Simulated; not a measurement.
# Tl4Al4As, r2SCAN: a self-consistent calculation at fixed positions

Program: an electronic-structure code (development build), plane waves with its own PAW datasets. The cell is a crystal's, with a point defect. It was generated, and needn't be a real material.

## Input

Lengths are in Å, energies in eV and positions fractional. Keys for the starting density, mixing and convergence are left out.

```yaml
crystal:
  lattice:
    - [-3.851221, 3.869135, 3.368624]
    - [3.84374, -3.884546, 3.377709]
    - [3.848499, 3.881823, -3.38628]
  atoms:
    - { symbol: Tl, position: [0.24154, 0.212823, 0.990467] }
    - { symbol: Tl, position: [0.73126, 0.723289, 0.980227] }
    - { symbol: Tl, position: [0.75089, 0.246271, 0.501183] }
    - { symbol: Tl, position: [0.25178, 0.757125, 0.482307] }
    - { symbol: Al, position: [0.647895, 0.162707, 0.859902] }
    - { symbol: Al, position: [0.186474, 0.327, 0.503461] }
    - { symbol: Al, position: [0.283947, 0.792872, 0.085335] }
    - { symbol: Al, position: [0.816516, 0.67118, 0.496289] }
    - { symbol: As, position: [0.397344, 0.219844, 0.363879] }
kpoints:
  mp_grid: { grid: [4, 4, 4], shift: [0.5, 0.5, 0.5] }
magnetization:
  spin_polarized: false
scf:
  occupations: { method: fermi_dirac }
  lower_state_search: "off"
hamiltonian:
  pseudopotentials: { kind: paw }
  xc: r2scan
basis:
  ecutwfc: 500
```

## Result

- Free energy: -52850.2415 eV per cell, -5872.2491 eV per atom (its zero depends on the PAW datasets)
- Energy extrapolated to zero smearing: -52850.1751 eV per cell
- Valence electrons: 79
- k-points at the start of the run: 32
- Spin: not polarised

Electrons near each atom are the smooth valence density's integral over a sphere (radii in Å: Tl 1.40, Al 1.40, As 1.40). The spheres may overlap, only waves up to 11 Å⁻¹ are summed, and the values aren't ionic charges.

| Atom | Electrons |
|---|---|
| Tl 1 | 11.50 |
| Tl 2 | 11.29 |
| Tl 3 | 11.93 |
| Tl 4 | 11.58 |
| Al 5 | 1.93 |
| Al 6 | 2.43 |
| Al 7 | 2.00 |
| Al 8 | 2.00 |
| As 9 | 15.29 |

Long-wave Fourier components of the smooth valence density, as its integral over the cell times exp(-iG·r), in electrons:

| h k l | d, Å | Re | Im |
|---|---|---|---|
| 1 -1 0 | 5.462 | 4.19 | -14.4 |
| 0 0 1 | 5.458 | -9.51 | -8.52 |
| 0 1 -1 | 5.100 | 7.82 | 10.4 |
| 1 0 -1 | 5.078 | 13.3 | -2.66 |
| 1 0 0 | 5.077 | -10.9 | -8.13 |
| 0 1 0 | 5.066 | 3.49 | -12.2 |
| 1 -1 1 | 3.875 | 20.5 | 3.14 |
| 1 -1 -1 | 3.846 | 35.8 | 6.39 |
| 1 1 -1 | 3.373 | -28.1 | -12.6 |
| 0 1 -2 | 3.085 | -8.21 | -0.55 |
| 1 -2 1 | 3.084 | 0.49 | -9.60 |
| 2 -1 0 | 3.076 | -9.59 | 4.77 |
| 1 0 -2 | 3.073 | -4.99 | 9.01 |
| 1 0 1 | 3.072 | -2.26 | 9.75 |

This state isn't known to be the ground state.
